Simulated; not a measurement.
# Pr2Cu2Si2, r2SCAN: a self-consistent calculation at fixed positions

Program: an electronic-structure code (development build), plane waves with its own PAW datasets. The cell is a known structure type with other elements put in, at an estimated volume. It was generated, and needn't be a real material.

## Input

Lengths are in Å, energies in eV and positions fractional. Keys for the starting density, mixing and convergence are left out.

```yaml
crystal:
  lattice:
    - [2.18740112, 3.78868446, 0.0]
    - [-2.18740112, 3.78868446, 0.0]
    - [0.0, 0.0, 7.57381013]
  atoms:
    - { symbol: Pr, position: [0.0, 0.0, 0.0] }
    - { symbol: Pr, position: [0.0, 0.0, 0.5] }
    - { symbol: Cu, position: [0.3333, 0.3334, 0.25] }
    - { symbol: Cu, position: [0.6666, 0.6667, 0.75] }
    - { symbol: Si, position: [0.3333, 0.3334, 0.75] }
    - { symbol: Si, position: [0.6666, 0.6667, 0.25] }
kpoints:
  mp_grid: { grid: [5, 5, 3], shift: [0.0, 0.0, 0.0] }
magnetization:
  spin_polarized: false
scf:
  occupations: { method: fermi_dirac }
  lower_state_search: standard
hamiltonian:
  pseudopotentials: { kind: paw }
  xc: r2scan
basis:
  ecutwfc: 500
```

## Result

- Free energy: -28438.8619 eV per cell, -4739.8103 eV per atom (its zero depends on the PAW datasets)
- Energy extrapolated to zero smearing: -28438.5262 eV per cell
- Valence electrons: 72
- k-points at the start of the run: 18
- Spin: not polarised

Electrons near each atom are the smooth valence density's integral over a sphere (radii in Å: Pr 1.40, Cu 1.40, Si 1.40). The spheres may overlap, only waves up to 11 Å⁻¹ are summed, and the values aren't ionic charges.

| Atom | Electrons |
|---|---|
| Pr 1 | 10.38 |
| Pr 2 | 10.38 |
| Cu 3 | 18.60 |
| Cu 4 | 18.60 |
| Si 5 | 3.31 |
| Si 6 | 3.31 |

Long-wave Fourier components of the smooth valence density, as its integral over the cell times exp(-iG·r), in electrons:

| h k l | d, Å | Re | Im |
|---|---|---|---|
| 0 1 0 | 3.789 | -3.19 | 0.01 |
| 1 0 0 | 3.789 | -3.19 | -0.01 |
| 1 1 0 | 3.789 | -3.18 | 0.00 |
| 0 0 2 | 3.787 | -20.9 | 0.00 |
| 0 1 1 | 3.388 | -23.9 | 0.01 |
| 0 1 -1 | 3.388 | 23.9 | -0.01 |
| 1 0 1 | 3.388 | -23.9 | -0.01 |
| 1 0 -1 | 3.388 | 23.9 | 0.01 |
| 1 1 1 | 3.388 | 23.9 | 0.00 |
| 1 1 -1 | 3.388 | -23.9 | 0.00 |
| 0 1 2 | 2.678 | 23.8 | 0.00 |
| 0 1 -2 | 2.678 | 23.8 | 0.00 |
| 1 0 2 | 2.678 | 23.8 | 0.00 |
| 1 0 -2 | 2.678 | 23.8 | 0.00 |

This state isn't known to be the ground state.
